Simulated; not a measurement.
# Ni2Th, r2SCAN: a self-consistent calculation at fixed positions

Program: an electronic-structure code (development build), plane waves with its own PAW datasets. The cell is a known structure type with other elements put in, then strained and with its atoms displaced. It was generated, and needn't be a real material.

## Input

Lengths are in Å, energies in eV and positions fractional. Keys for the starting density, mixing and convergence are left out.

```yaml
crystal:
  lattice:
    - [4.214303, -0.001911, 0.002546]
    - [-2.108806, 3.661972, 0.003357]
    - [0.002415, 0.005071, 4.012014]
  atoms:
    - { symbol: Ni, position: [0.320832, 0.647305, 0.505856] }
    - { symbol: Ni, position: [0.688369, 0.33877, 0.472855] }
    - { symbol: Th, position: [0.976304, 0.961931, 0.981361] }
kpoints:
  mp_grid: { grid: [5, 5, 5], shift: [0.0, 0.0, 0.0] }
magnetization:
  spin_polarized: false
scf:
  occupations: { method: tetrahedron }
  lower_state_search: "off"
hamiltonian:
  pseudopotentials: { kind: paw }
  xc: r2scan
basis:
  ecutwfc: 500
```

## Result

- Free energy: -24935.8393 eV per cell, -8311.9464 eV per atom (its zero depends on the PAW datasets)
- Valence electrons: 48
- k-points at the start of the run: 63
- Spin: not polarised

Electrons near each atom are the smooth valence density's integral over a sphere (radii in Å: Ni 1.38, Th 1.40). The spheres may overlap, only waves up to 11 Å⁻¹ are summed, and the values aren't ionic charges.

| Atom | Electrons |
|---|---|
| Ni 1 | 17.67 |
| Ni 2 | 17.67 |
| Th 3 | 8.45 |

Long-wave Fourier components of the smooth valence density, as the integral over the cell of the density times exp(-iG·r), in electrons:

| h k l | d, Å | Re | Im |
|---|---|---|---|
| 0 0 1 | 4.012 | -24.4 | -1.32 |
| 0 1 0 | 3.661 | -11.6 | 0.55 |
| 1 -1 0 | 3.654 | -10.3 | 0.65 |
| 1 0 0 | 3.651 | -6.72 | 1.15 |
| 0 1 1 | 2.708 | 15.0 | 2.39 |
| 1 0 1 | 2.703 | 15.7 | 1.26 |
| 1 -1 -1 | 2.702 | 18.5 | -2.80 |
| 1 -1 1 | 2.701 | 14.1 | 0.01 |
| 0 1 -1 | 2.701 | 19.7 | -0.03 |
| 1 0 -1 | 2.697 | 10.8 | -0.66 |
| 1 -2 0 | 2.113 | 23.0 | -2.96 |
| 1 1 0 | 2.111 | 22.7 | 0.81 |
| 2 -1 0 | 2.107 | 22.8 | -2.12 |
| 0 0 2 | 2.006 | 21.3 | 2.96 |

This state isn't known to be the ground state. Spin polarisation was switched off, and a magnetic state may lie much lower.
